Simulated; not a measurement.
# ScCo2Si2, r2SCAN: a self-consistent calculation at fixed positions

Program: an electronic-structure code (development build), plane waves with its own PAW datasets. The cell is a known structure type with other elements put in, then strained and with its atoms displaced. It was generated, and needn't be a real material.

## Input

Lengths are in Å, energies in eV and positions fractional. Keys for the starting density, mixing and convergence are left out.

```yaml
crystal:
  lattice:
    - [-0.004728, 3.753488, -0.005323]
    - [3.751624, -0.004728, 0.008729]
    - [1.862515, 1.881046, -4.695756]
  atoms:
    - { symbol: Sc, position: [0.041298, 0.980544, 0.003027] }
    - { symbol: Co, position: [0.705558, 0.242482, 0.518109] }
    - { symbol: Co, position: [0.22421, 0.717219, 0.490235] }
    - { symbol: Si, position: [0.404871, 0.318939, 0.25559] }
    - { symbol: Si, position: [0.606396, 0.607214, 0.754286] }
kpoints:
  mp_grid: { grid: [5, 5, 4], shift: [0.5, 0.5, 0.5] }
magnetization:
  spin_polarized: false
scf:
  occupations: { method: fermi_dirac }
  lower_state_search: "off"
hamiltonian:
  pseudopotentials: { kind: paw }
  xc: r2scan
basis:
  ecutwfc: 500
```

## Result

- Free energy: -13684.8478 eV per cell, -2736.9696 eV per atom (its zero depends on the PAW datasets)
- Energy extrapolated to zero smearing: -13684.8076 eV per cell
- Valence electrons: 53
- k-points at the start of the run: 50
- Spin: not polarised

Electrons near each atom are the smooth valence density's integral over a sphere (radii in Å: Sc 1.40, Co 1.39, Si 1.40). The spheres may overlap, only waves up to 11 Å⁻¹ are summed, and the values aren't ionic charges.

| Atom | Electrons |
|---|---|
| Sc 1 | 9.56 |
| Co 2 | 17.53 |
| Co 3 | 17.46 |
| Si 4 | 4.30 |
| Si 5 | 4.20 |

Long-wave Fourier components of the smooth valence density, as its integral over the cell times exp(-iG·r), in electrons:

| h k l | d, Å | Re | Im |
|---|---|---|---|
| 0 0 1 | 4.697 | -21.3 | 0.62 |
| 0 1 0 | 3.490 | 3.01 | 0.13 |
| 1 0 1 | 3.489 | 4.20 | -2.02 |
| 1 0 0 | 3.482 | 2.71 | -2.12 |
| 0 1 1 | 3.478 | 9.14 | 0.68 |
| 1 -1 0 | 2.657 | -16.8 | -4.75 |
| 1 1 1 | 2.650 | -15.3 | -8.09 |
| 0 1 -1 | 2.410 | 5.53 | 0.89 |
| 1 0 2 | 2.408 | 8.14 | -1.17 |
| 1 0 -1 | 2.401 | 8.60 | -0.45 |
| 0 1 2 | 2.399 | 0.02 | 0.11 |
| 0 0 2 | 2.349 | 25.4 | -1.25 |
| 1 -1 1 | 2.318 | 25.7 | -0.31 |
| 1 1 0 | 2.309 | 25.0 | 6.67 |

This state isn't known to be the ground state.
